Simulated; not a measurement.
# SbHo, a composed functional: a self-consistent calculation at fixed positions

Program: an electronic-structure code (development build), plane waves with its own PAW datasets. The cell is a known structure type with other elements put in, then strained and with its atoms displaced. It was generated, and needn't be a real material.

## Input

Lengths are in Å, energies in eV and positions fractional. Keys for the starting density, mixing and convergence are left out.

```yaml
crystal:
  lattice:
    - [-0.06345, 3.072641, 2.988184]
    - [2.934423, 0.013287, 2.911448]
    - [3.100996, 3.162478, -0.153287]
  atoms:
    - { symbol: Sb, position: [0.506314, 0.484123, 0.525893] }
    - { symbol: Ho, position: [0.027273, 0.999518, 0.019925] }
kpoints:
  mp_grid: { grid: [5, 5, 5], shift: [0.0, 0.5, 0.5] }
magnetization:
  spin_polarized: false
scf:
  occupations: { method: fermi_dirac }
  lower_state_search: "off"
hamiltonian:
  pseudopotentials: { kind: paw }
  xc: { exchange: { slater: 0.49, b88: 0.51 }, correlation: lda }
basis:
  ecutwfc: 420
```

## Result

- Free energy: -17719.0565 eV per cell, -8859.5283 eV per atom (its zero depends on the PAW datasets)
- Energy extrapolated to zero smearing: -17718.7185 eV per cell
- Valence electrons: 36
- k-points at the start of the run: 63
- Spin: not polarised

Electrons near each atom are the smooth valence density's integral over a sphere (radii in Å: Sb 1.40, Ho 1.40). The spheres may overlap, only waves up to 11 Å⁻¹ are summed, and the values aren't ionic charges.

| Atom | Electrons |
|---|---|
| Sb 1 | 13.34 |
| Ho 2 | 18.98 |

Long-wave Fourier components of the smooth valence density, as its integral over the cell times exp(-iG·r), in electrons:

| h k l | d, Å | Re | Im |
|---|---|---|---|
| 0 0 1 | 3.694 | 4.92 | -0.22 |
| 1 0 0 | 3.554 | 4.65 | -2.17 |
| 1 1 1 | 3.452 | 4.24 | -3.27 |
| 0 1 0 | 3.433 | 4.87 | -0.95 |
| 1 0 1 | 3.109 | 22.3 | -5.91 |
| 0 1 1 | 3.042 | 22.6 | -2.23 |
| 1 1 0 | 3.019 | 22.4 | -1.74 |
| 1 0 -1 | 2.228 | 17.1 | 0.32 |
| 1 1 2 | 2.210 | 15.9 | -6.00 |
| 0 1 -1 | 2.191 | 16.6 | 3.02 |
| 2 1 1 | 2.142 | 15.4 | -5.47 |
| 1 -1 0 | 2.140 | 16.3 | -2.65 |
| 1 2 1 | 2.067 | 15.4 | -2.83 |
| 1 0 2 | 1.909 | 3.06 | -1.70 |

This state isn't known to be the ground state.
